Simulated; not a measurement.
# O8Al4Ca2, PBE: a self-consistent calculation at fixed positions

Program: an electronic-structure code (development build), plane waves with its own PAW datasets. The cell is a slab in vacuum. It was generated, and needn't be a real material.

## Input

Lengths are in Å, energies in eV and positions fractional. Keys for the starting density, mixing and convergence are left out.

```yaml
crystal:
  lattice:
    - [7.04606, 0.0, 0.0]
    - [0.002149, -3.756, 0.0]
    - [0.0, 0.0, 13.296012]
  atoms:
    - { symbol: O, position: [0.968209, 0.265016, 0.273128] }
    - { symbol: O, position: [0.887708, 0.77726, 0.15015] }
    - { symbol: O, position: [0.038813, 0.226434, 0.051586] }
    - { symbol: O, position: [0.791596, 0.714102, 0.354368] }
    - { symbol: Al, position: [0.827189, 0.230799, 0.140191] }
    - { symbol: Al, position: [0.986626, 0.755358, 0.280906] }
    - { symbol: Ca, position: [0.342068, 0.274184, 0.299471] }
    - { symbol: Ca, position: [0.531136, 0.72382, 0.108225] }
    - { symbol: O, position: [0.608526, 0.266839, 0.241191] }
    - { symbol: O, position: [0.202029, 0.728698, 0.180892] }
    - { symbol: O, position: [0.692476, 0.22053, 0.020457] }
    - { symbol: O, position: [0.171723, 0.6968, 0.384772] }
    - { symbol: Al, position: [0.758911, 0.238741, 0.327226] }
    - { symbol: Al, position: [0.128744, 0.732213, 0.060468] }
kpoints:
  mp_grid: { grid: [3, 5, 1], shift: [0.5, 0.5, 0.0] }
magnetization:
  spin_polarized: false
scf:
  occupations: { method: fermi_dirac }
  lower_state_search: "off"
hamiltonian:
  pseudopotentials: { kind: paw }
  xc: pbe
basis:
  ecutwfc: 420
```

## Result

- Free energy: -10332.4897 eV per cell, -738.0350 eV per atom (its zero depends on the PAW datasets)
- Energy extrapolated to zero smearing: -10332.4586 eV per cell
- Valence electrons: 80
- k-points at the start of the run: 8
- Spin: not polarised

Electrons near each atom are the smooth valence density's integral over a sphere (radii in Å: O 0.95, Al 1.40, Ca 1.40). The spheres may overlap, only waves up to 11 Å⁻¹ are summed, and the values aren't ionic charges.

| Atom | Electrons |
|---|---|
| O 1 | 6.00 |
| O 2 | 5.90 |
| O 3 | 5.69 |
| O 4 | 5.85 |
| Al 5 | 3.87 |
| Al 6 | 4.55 |
| Ca 7 | 8.70 |
| Ca 8 | 8.52 |
| O 9 | 5.94 |
| O 10 | 5.79 |
| O 11 | 5.58 |
| O 12 | 5.58 |
| Al 13 | 5.12 |
| Al 14 | 3.15 |

Long-wave Fourier components of the smooth valence density, as its integral over the cell times exp(-iG·r), in electrons:

| h k l | d, Å | Re | Im |
|---|---|---|---|
| 0 0 1 | 13.296 | 15.8 | -56.5 |
| 1 0 0 | 7.046 | 6.76 | 4.59 |
| 0 0 2 | 6.648 | -14.4 | -6.82 |
| 1 0 1 | 6.226 | -0.42 | 2.69 |
| 1 0 -1 | 6.226 | -2.14 | 11.5 |
| 1 0 2 | 4.835 | 4.29 | 5.68 |
| 1 0 -2 | 4.835 | -4.04 | 1.15 |
| 0 0 3 | 4.432 | 10.9 | -5.59 |
| 0 1 0 | 3.756 | -3.97 | -0.31 |
| 1 0 3 | 3.752 | 2.69 | -0.26 |
| 1 0 -3 | 3.752 | 0.72 | 4.87 |
| 0 1 1 | 3.615 | 4.59 | 0.14 |
| 0 1 -1 | 3.615 | 2.04 | -7.97 |
| 2 0 0 | 3.523 | -1.58 | -4.78 |

This state isn't known to be the ground state.
